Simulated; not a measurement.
# Pb2Ti2O6, PBE +U: a self-consistent calculation at fixed positions

Program: an electronic-structure code (development build), plane waves with its own PAW datasets. The cell matches entry 2107522 of the Crystallography Open Database, at 1.046 times its volume per atom.

## Input

Lengths are in Å, energies in eV and positions fractional. Keys for the starting density, mixing and convergence are left out.

```yaml
crystal:
  lattice:
    - [3.96271019, 0.0, 4.20264685]
    - [0.0, 3.96271019, 0.0]
    - [3.96271019, 0.0, -4.20264685]
  atoms:
    - { symbol: Pb, position: [0.0, 0.0, 0.0] }
    - { symbol: Pb, position: [0.5, 0.0, 0.5] }
    - { symbol: Ti, position: [0.0184, 0.5, 0.4816] }
    - { symbol: Ti, position: [0.5184, 0.5, 0.9816] }
    - { symbol: O, position: [0.305, 0.5, 0.195] }
    - { symbol: O, position: [0.805, 0.5, 0.695] }
    - { symbol: O, position: [0.0545, 0.0, 0.4455] }
    - { symbol: O, position: [0.5545, 0.0, 0.9455] }
    - { symbol: O, position: [0.3045, 0.5, 0.6955] }
    - { symbol: O, position: [0.8045, 0.5, 0.1955] }
kpoints:
  mp_grid: { grid: [3, 5, 3], shift: [0.0, 0.0, 0.0] }
magnetization:
  spin_polarized: true
scf:
  occupations: { method: fermi_dirac }
hamiltonian:
  pseudopotentials: { kind: paw }
  xc: pbe
  hubbard:
    projectors: all-electron-ortho-atomic
    sites: [{ species: Ti, l: d, u_eff: 5.14 }]
basis:
  ecutwfc: 420
```

## Result

- Free energy: -32216.2469 eV per cell, -3221.6247 eV per atom (its zero depends on the PAW datasets)
- Energy extrapolated to zero smearing: -32216.2469 eV per cell
- Valence electrons: 88
- k-points at the start of the run: 12
- Spin: collinear, with every site's spin moment under 0.01 μB

Electrons near each atom are the smooth valence density's integral over a sphere (radii in Å: Pb 1.40, Ti 1.40, O 0.95). The spheres may overlap, only waves up to 11 Å⁻¹ are summed, and the values aren't ionic charges.

| Atom | Electrons |
|---|---|
| Pb 1 | 11.80 |
| Pb 2 | 11.80 |
| Ti 3 | 11.69 |
| Ti 4 | 11.69 |
| O 5 | 5.70 |
| O 6 | 5.70 |
| O 7 | 5.70 |
| O 8 | 5.70 |
| O 9 | 5.71 |
| O 10 | 5.71 |

Long-wave Fourier components of the smooth valence density, as its integral over the cell times exp(-iG·r), in electrons:

| h k l | d, Å | Re | Im |
|---|---|---|---|
| 1 0 -1 | 4.203 | -5.80 | 10.5 |
| 1 0 1 | 3.963 | -8.51 | 0.00 |
| 0 1 0 | 3.963 | -8.52 | 0.00 |
| 2 0 0 | 2.883 | 20.9 | 2.48 |
| 0 0 2 | 2.883 | 20.9 | -2.48 |
| 1 1 -1 | 2.883 | 20.9 | 2.48 |
| 1 -1 -1 | 2.883 | 20.9 | 2.48 |
| 1 1 1 | 2.802 | 18.6 | 0.00 |
| 1 -1 1 | 2.802 | 18.6 | 0.00 |
| 0 1 2 | 2.331 | 17.0 | 11.5 |
| 0 1 -2 | 2.331 | 17.0 | -11.5 |
| 2 1 0 | 2.331 | 17.0 | -11.5 |
| 2 -1 0 | 2.331 | 17.0 | -11.5 |
| 2 0 -2 | 2.101 | 22.1 | -23.7 |

This state isn't known to be the ground state.
